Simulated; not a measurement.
# Ni2F4, HSE06: a self-consistent calculation at fixed positions

Program: an electronic-structure code (development build), plane waves with its own PAW datasets. The cell matches entry 9007538 of the Crystallography Open Database, at 1.040 times its volume per atom.

## Input

Lengths are in Å, energies in eV and positions fractional. Keys for the starting density, mixing and convergence are left out.

```yaml
crystal:
  lattice:
    - [4.711331, 0.0, 0.0]
    - [0.0, 4.711331, 0.0]
    - [0.0, 0.0, 3.124608]
  atoms:
    - { symbol: Ni, position: [0.0, 0.0, 0.0], spin: 2.0 }
    - { symbol: Ni, position: [0.5, 0.5, 0.5], spin: -2.0 }
    - { symbol: F, position: [0.3012, 0.3012, 0.0], spin: 0.0 }
    - { symbol: F, position: [0.1988, 0.8012, 0.5], spin: 0.0 }
    - { symbol: F, position: [0.6988, 0.6988, 0.0], spin: 0.0 }
    - { symbol: F, position: [0.8012, 0.1988, 0.5], spin: 0.0 }
kpoints:
  mp_grid: { grid: [4, 4, 6], shift: [0, 0, 0] }
magnetization:
  spin_polarized: true
scf:
  occupations: { method: fermi_dirac }
hamiltonian:
  pseudopotentials: { kind: paw }
  xc: hse06
basis:
  ecutwfc: 420
```

## Result

- Free energy: -14911.2054 eV per cell, -2485.2009 eV per atom (its zero depends on the PAW datasets)
- Energy extrapolated to zero smearing: -14911.2054 eV per cell
- Valence electrons: 64
- k-points at the start of the run: 28
- Spin: collinear
- Total spin moment of the cell: about 0.0 μB

Electrons near each atom are the smooth valence density's integral over a sphere (radii in Å: Ni 1.38, F 0.96). The spheres may overlap, only waves up to 11 Å⁻¹ are summed, and the values aren't ionic charges. The spin moments are the program's own, from other spheres that don't overlap.

| Atom | Electrons | Spin moment, μB |
|---|---|---|
| Ni 1 | 17.42 | 1.76 |
| Ni 2 | 17.42 | -1.76 |
| F 3 | 6.78 | -0.03 |
| F 4 | 6.78 | 0.03 |
| F 5 | 6.78 | -0.03 |
| F 6 | 6.78 | 0.03 |

Long-wave Fourier components of the smooth valence density, as its integral over the cell times exp(-iG·r), in electrons:

| h k l | d, Å | Re | Im |
|---|---|---|---|
| 1 1 0 | 3.331 | 30.2 | 0.00 |
| 1 -1 0 | 3.331 | 30.2 | 0.00 |
| 0 1 1 | 2.604 | 18.6 | 0.00 |
| 0 1 -1 | 2.604 | 18.6 | 0.00 |
| 1 0 1 | 2.604 | 18.6 | 0.00 |
| 1 0 -1 | 2.604 | 18.6 | 0.00 |
| 0 2 0 | 2.356 | 8.67 | 0.00 |
| 2 0 0 | 2.356 | 8.67 | 0.00 |
| 1 1 1 | 2.279 | -16.4 | 0.00 |
| 1 1 -1 | 2.279 | -16.4 | 0.00 |
| 1 -1 1 | 2.279 | 16.4 | 0.00 |
| 1 -1 -1 | 2.279 | 16.4 | 0.00 |
| 1 2 0 | 2.107 | 9.63 | 0.00 |
| 1 -2 0 | 2.107 | -9.63 | 0.00 |

This state isn't known to be the ground state.
